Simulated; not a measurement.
# SrPdSn3, a composed functional: a self-consistent calculation at fixed positions

Program: an electronic-structure code (development build), plane waves with its own PAW datasets. The cell is strained, with displaced atoms. It was generated, and needn't be a real material.

## Input

Lengths are in Å, energies in eV and positions fractional. Keys for the starting density, mixing and convergence are left out.

```yaml
crystal:
  lattice:
    - [-0.082897, 4.869964, -0.031931]
    - [4.890093, -0.082897, 0.216366]
    - [2.149966, 2.430964, -5.609588]
  atoms:
    - { symbol: Sr, position: [0.991186, 0.986688, 0.007475] }
    - { symbol: Pd, position: [0.624721, 0.636288, 0.726071] }
    - { symbol: Sn, position: [0.738466, 0.246522, 0.508628] }
    - { symbol: Sn, position: [0.23405, 0.738194, 0.519029] }
    - { symbol: Sn, position: [0.407115, 0.391931, 0.181727] }
kpoints:
  mp_grid: { grid: [4, 4, 3], shift: [0.5, 0.5, 0.0] }
magnetization:
  spin_polarized: false
scf:
  occupations: { method: fermi_dirac }
  lower_state_search: "off"
hamiltonian:
  pseudopotentials: { kind: paw }
  xc: { exchange: r2scan, correlation: pbe }
basis:
  ecutwfc: 500
```

## Result

- Free energy: -28657.3837 eV per cell, -5731.4767 eV per atom (its zero depends on the PAW datasets)
- Energy extrapolated to zero smearing: -28657.3520 eV per cell
- Valence electrons: 70
- k-points at the start of the run: 24
- Spin: not polarised

Electrons near each atom are the smooth valence density's integral over a sphere (radii in Å: Sr 1.40, Pd 1.40, Sn 1.40). The spheres may overlap, only waves up to 11 Å⁻¹ are summed, and the values aren't ionic charges.

| Atom | Electrons |
|---|---|
| Sr 1 | 7.96 |
| Pd 2 | 17.40 |
| Sn 3 | 12.22 |
| Sn 4 | 12.22 |
| Sn 5 | 12.27 |

Long-wave Fourier components of the smooth valence density, as its integral over the cell times exp(-iG·r), in electrons:

| h k l | d, Å | Re | Im |
|---|---|---|---|
| 0 0 1 | 5.685 | -13.2 | 6.70 |
| 0 1 0 | 4.630 | -12.1 | 5.02 |
| 1 0 1 | 4.492 | -10.8 | -6.21 |
| 1 0 0 | 4.457 | -12.5 | 4.93 |
| 0 1 1 | 4.343 | -12.6 | -6.18 |
| 1 -1 0 | 3.503 | 9.09 | -0.79 |
| 1 1 1 | 3.388 | 8.77 | 1.74 |
| 0 1 -1 | 3.128 | 18.1 | -1.00 |
| 1 -1 1 | 3.082 | 21.5 | 2.58 |
| 1 0 2 | 3.006 | 15.2 | 2.59 |
| 1 1 0 | 2.982 | 22.2 | -1.07 |
| 1 0 -1 | 2.975 | 14.4 | -0.80 |
| 1 -1 -1 | 2.891 | 23.0 | -2.40 |
| 0 1 2 | 2.872 | 14.8 | 1.80 |

This state isn't known to be the ground state.
